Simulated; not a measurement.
# Ta2As4, a composed functional: a self-consistent calculation at fixed positions

Program: an electronic-structure code (development build), plane waves with its own PAW datasets. The cell is a known structure type with other elements put in, then strained and with its atoms displaced. It was generated, and needn't be a real material.

## Input

Lengths are in Å, energies in eV and positions fractional. Keys for the starting density, mixing and convergence are left out.

```yaml
crystal:
  lattice:
    - [-0.013453, 3.456971, -0.075184]
    - [4.644467, -1.746967, -0.149835]
    - [-0.496429, 1.884814, -6.83882]
  atoms:
    - { symbol: Ta, position: [0.895486, 0.422158, 0.727737] }
    - { symbol: Ta, position: [0.136646, 0.597945, 0.316847] }
    - { symbol: As, position: [0.217753, 0.244411, 0.914901] }
    - { symbol: As, position: [0.884427, 0.730606, 0.008315] }
    - { symbol: As, position: [0.641577, 0.843206, 0.578123] }
    - { symbol: As, position: [0.375244, 0.175806, 0.399667] }
kpoints:
  mp_grid: { grid: [6, 4, 3], shift: [0.5, 0.5, 0.0] }
magnetization:
  spin_polarized: false
scf:
  occupations: { method: fermi_dirac, width: 0.0215 }
  lower_state_search: "off"
hamiltonian:
  pseudopotentials: { kind: paw }
  xc: { exchange: { rpbe: 0.2, rpw86: 0.8 }, correlation: vwn5 }
basis:
  ecutwfc: 420
```

## Result

- Free energy: -39836.2716 eV per cell, -6639.3786 eV per atom (its zero depends on the PAW datasets)
- Energy extrapolated to zero smearing: -39836.2695 eV per cell
- Valence electrons: 86
- k-points at the start of the run: 36
- Spin: not polarised

Electrons near each atom are the smooth valence density's integral over a sphere (radii in Å: Ta 1.40, As 1.40). The spheres may overlap, only waves up to 11 Å⁻¹ are summed, and the values aren't ionic charges.

| Atom | Electrons |
|---|---|
| Ta 1 | 11.73 |
| Ta 2 | 11.20 |
| As 3 | 14.67 |
| As 4 | 14.40 |
| As 5 | 14.37 |
| As 6 | 14.34 |

Long-wave Fourier components of the smooth valence density, as its integral over the cell times exp(-iG·r), in electrons:

| h k l | d, Å | Re | Im |
|---|---|---|---|
| 0 0 1 | 6.810 | -3.77 | 5.53 |
| 0 1 0 | 4.639 | -4.84 | 0.14 |
| 0 1 -1 | 3.891 | -11.3 | 0.87 |
| 0 1 1 | 3.780 | -2.87 | -1.01 |
| 0 0 2 | 3.405 | 13.2 | 13.3 |
| 1 -1 1 | 3.193 | 3.93 | -4.65 |
| 1 0 1 | 3.166 | 7.04 | 1.80 |
| 1 0 0 | 3.123 | 5.91 | -3.47 |
| 1 -1 0 | 3.118 | 8.90 | -6.27 |
| 0 1 -2 | 2.787 | -9.43 | 9.33 |
| 1 -1 2 | 2.708 | 34.0 | 0.73 |
| 0 1 2 | 2.705 | 31.8 | 4.88 |
| 1 0 2 | 2.672 | 20.8 | 4.33 |
| 1 0 -1 | 2.595 | 25.9 | -4.16 |

This state isn't known to be the ground state.
